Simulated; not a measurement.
# Ca3V2O8, r2SCAN: a self-consistent calculation at fixed positions

Program: an electronic-structure code (development build), plane waves with its own PAW datasets. The cell matches entry 9014364 of the Crystallography Open Database, at 1.000 times its volume per atom.

## Input

Lengths are in Å, energies in eV and positions fractional. Keys for the starting density, mixing and convergence are left out.

```yaml
crystal:
  lattice:
    - [4.83575, 2.71638, 0.0]
    - [4.83575, -2.71638, 0.0]
    - [3.20469, 0.0, -6.30343]
  atoms:
    - { symbol: Ca, position: [0.0, 0.0, 0.0] }
    - { symbol: Ca, position: [0.7997, 0.7997, 0.5998] }
    - { symbol: Ca, position: [0.2003, 0.2003, 0.4002] }
    - { symbol: V, position: [0.5926, 0.5926, 0.218] }
    - { symbol: V, position: [0.4074, 0.4074, 0.782] }
    - { symbol: O, position: [0.734, 0.734, 0.293] }
    - { symbol: O, position: [0.266, 0.266, 0.707] }
    - { symbol: O, position: [0.674, 0.674, 0.958] }
    - { symbol: O, position: [0.326, 0.326, 0.042] }
    - { symbol: O, position: [0.7867, 0.2487, 0.6942] }
    - { symbol: O, position: [0.7513, 0.2133, 0.3058] }
    - { symbol: O, position: [0.2133, 0.7513, 0.3058] }
    - { symbol: O, position: [0.2487, 0.7867, 0.6942] }
kpoints:
  mp_grid: { grid: [4, 4, 3], shift: [0.5, 0.5, 0.5] }
magnetization:
  spin_polarized: false
scf:
  occupations: { method: fermi_dirac }
  lower_state_search: "off"
hamiltonian:
  pseudopotentials: { kind: paw }
  xc: r2scan
basis:
  ecutwfc: 500
```

## Result

- Free energy: -15866.6374 eV per cell, -1220.5106 eV per atom (its zero depends on the PAW datasets)
- Energy extrapolated to zero smearing: -15866.6374 eV per cell
- Valence electrons: 104
- k-points at the start of the run: 16
- Spin: not polarised

Electrons near each atom are the smooth valence density's integral over a sphere (radii in Å: Ca 1.40, V 1.40, O 0.95). The spheres may overlap, only waves up to 11 Å⁻¹ are summed, and the values aren't ionic charges.

| Atom | Electrons |
|---|---|
| Ca 1 | 8.41 |
| Ca 2 | 8.45 |
| Ca 3 | 8.45 |
| V 4 | 15.03 |
| V 5 | 15.03 |
| O 6 | 5.79 |
| O 7 | 5.79 |
| O 8 | 5.80 |
| O 9 | 5.80 |
| O 10 | 5.75 |
| O 11 | 5.75 |
| O 12 | 5.75 |
| O 13 | 5.75 |

Long-wave Fourier components of the smooth valence density, as its integral over the cell times exp(-iG·r), in electrons:

| h k l | d, Å | Re | Im |
|---|---|---|---|
| 0 0 1 | 6.303 | -0.52 | 0.00 |
| 1 1 1 | 4.682 | -10.6 | 0.00 |
| 0 1 0 | 4.596 | -8.69 | 0.00 |
| 1 0 0 | 4.596 | -8.69 | 0.00 |
| 1 1 0 | 4.311 | 7.76 | 0.00 |
| 0 1 1 | 4.232 | 5.72 | 0.00 |
| 1 0 1 | 4.232 | 5.72 | 0.00 |
| 1 1 2 | 3.375 | -11.8 | 0.00 |
| 0 1 -1 | 3.349 | -14.6 | 0.00 |
| 1 0 -1 | 3.349 | -14.6 | 0.00 |
| 0 0 2 | 3.152 | -20.4 | 0.00 |
| 1 1 -1 | 2.983 | 19.9 | 0.00 |
| 0 1 2 | 2.953 | 19.3 | 0.00 |
| 1 0 2 | 2.953 | 19.3 | 0.00 |

This state isn't known to be the ground state.
